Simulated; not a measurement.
# AsCd, r2SCAN: a self-consistent calculation at fixed positions

Program: an electronic-structure code (development build), plane waves with its own PAW datasets. The cell is a known structure type with other elements put in, at an estimated volume, with no exact symmetry. It was generated, and needn't be a real material.

## Input

Lengths are in Å, energies in eV and positions fractional. Keys for the starting density, mixing and convergence are left out.

```yaml
crystal:
  lattice:
    - [-0.05284245, 2.61166217, 2.81065477]
    - [2.67522145, -0.0238644, 2.78167672]
    - [2.69636634, 2.60382802, -0.0450083]
  atoms:
    - { symbol: As, position: [0.564065, 0.457476, 0.471924] }
    - { symbol: Cd, position: [0.047414, 0.976812, 0.992805] }
kpoints:
  mp_grid: { grid: [6, 6, 6], shift: [0.0, 0.0, 0.5] }
magnetization:
  spin_polarized: false
scf:
  occupations: { method: fermi_dirac }
  lower_state_search: "off"
hamiltonian:
  pseudopotentials: { kind: paw }
  xc: r2scan
basis:
  ecutwfc: 500
```

## Result

- Free energy: -13132.4575 eV per cell, -6566.2288 eV per atom (its zero depends on the PAW datasets)
- Energy extrapolated to zero smearing: -13132.4426 eV per cell
- Valence electrons: 35
- k-points at the start of the run: 108
- Spin: not polarised

Electrons near each atom are the smooth valence density's integral over a sphere (radii in Å: As 1.40, Cd 1.40). The spheres may overlap, only waves up to 11 Å⁻¹ are summed, and the values aren't ionic charges.

| Atom | Electrons |
|---|---|
| As 1 | 14.14 |
| Cd 2 | 18.86 |

Long-wave Fourier components of the smooth valence density, as its integral over the cell times exp(-iG·r), in electrons:

| h k l | d, Å | Re | Im |
|---|---|---|---|
| 1 0 0 | 3.166 | 3.72 | 0.00 |
| 0 0 1 | 3.153 | 3.61 | -1.21 |
| 0 1 0 | 3.125 | 3.69 | -0.73 |
| 1 1 1 | 3.087 | 3.37 | -1.89 |
| 1 1 0 | 2.818 | 22.3 | -3.25 |
| 0 1 1 | 2.711 | 20.7 | 6.37 |
| 1 0 1 | 2.619 | 20.6 | -5.08 |
| 1 0 -1 | 1.980 | 14.5 | -6.93 |
| 1 2 1 | 1.928 | 15.4 | 2.42 |
| 0 1 -1 | 1.925 | 15.6 | 1.50 |
| 2 1 1 | 1.913 | 14.4 | -5.84 |
| 1 -1 0 | 1.895 | 13.0 | -7.87 |
| 1 1 2 | 1.873 | 15.0 | 0.91 |
| 1 1 -1 | 1.695 | 1.54 | 0.39 |

This state isn't known to be the ground state.
